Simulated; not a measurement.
# PbLu, a composed functional: a self-consistent calculation at fixed positions

Program: an electronic-structure code (development build), plane waves with its own PAW datasets. The cell is a known structure type with other elements put in, then strained and with its atoms displaced. It was generated, and needn't be a real material.

## Input

Lengths are in Å, energies in eV and positions fractional. Keys for the starting density, mixing and convergence are left out.

```yaml
crystal:
  lattice:
    - [3.977258, -0.048428, -0.127064]
    - [-0.048428, 3.643673, -0.167513]
    - [-0.127064, -0.167513, 3.709176]
  atoms:
    - { symbol: Pb, position: [0.012643, 0.057224, 0.940246] }
    - { symbol: Lu, position: [0.51582, 0.482066, 0.595839] }
kpoints:
  mp_grid: { grid: [5, 5, 5], shift: [0.0, 0.5, 0.5] }
magnetization:
  spin_polarized: false
scf:
  occupations: { method: fermi_dirac, width: 0.0108 }
  lower_state_search: "off"
hamiltonian:
  pseudopotentials: { kind: paw }
  xc: { exchange: r2scan, correlation: pbesol }
basis:
  ecutwfc: 500
```

## Result

- Free energy: -26691.0913 eV per cell, -13345.5456 eV per atom (its zero depends on the PAW datasets)
- Energy extrapolated to zero smearing: -26691.0909 eV per cell
- Valence electrons: 39
- k-points at the start of the run: 63
- Spin: not polarised

Electrons near each atom are the smooth valence density's integral over a sphere (radii in Å: Pb 1.40, Lu 1.40). The spheres may overlap, only waves up to 11 Å⁻¹ are summed, and the values aren't ionic charges.

| Atom | Electrons |
|---|---|
| Pb 1 | 12.28 |
| Lu 2 | 22.89 |

Long-wave Fourier components of the smooth valence density, as its integral over the cell times exp(-iG·r), in electrons:

| h k l | d, Å | Re | Im |
|---|---|---|---|
| 1 0 0 | 3.969 | -10.0 | 1.19 |
| 0 0 1 | 3.691 | -7.19 | 14.2 |
| 0 1 0 | 3.631 | -10.3 | -5.34 |
| 1 0 -1 | 2.800 | 20.7 | 4.90 |
| 1 -1 0 | 2.720 | 22.2 | -1.55 |
| 0 1 -1 | 2.717 | 17.2 | 6.04 |
| 1 1 0 | 2.640 | 21.6 | -2.49 |
| 1 0 1 | 2.616 | 18.1 | -8.31 |
| 0 1 1 | 2.477 | 19.3 | -7.01 |
| 1 1 -1 | 2.271 | -8.02 | -12.0 |
| 1 -1 1 | 2.214 | -5.62 | 13.1 |
| 1 -1 -1 | 2.167 | -7.79 | -5.63 |
| 1 1 1 | 2.042 | -6.42 | 6.88 |
| 2 0 0 | 1.985 | 16.2 | -3.11 |

This state isn't known to be the ground state.
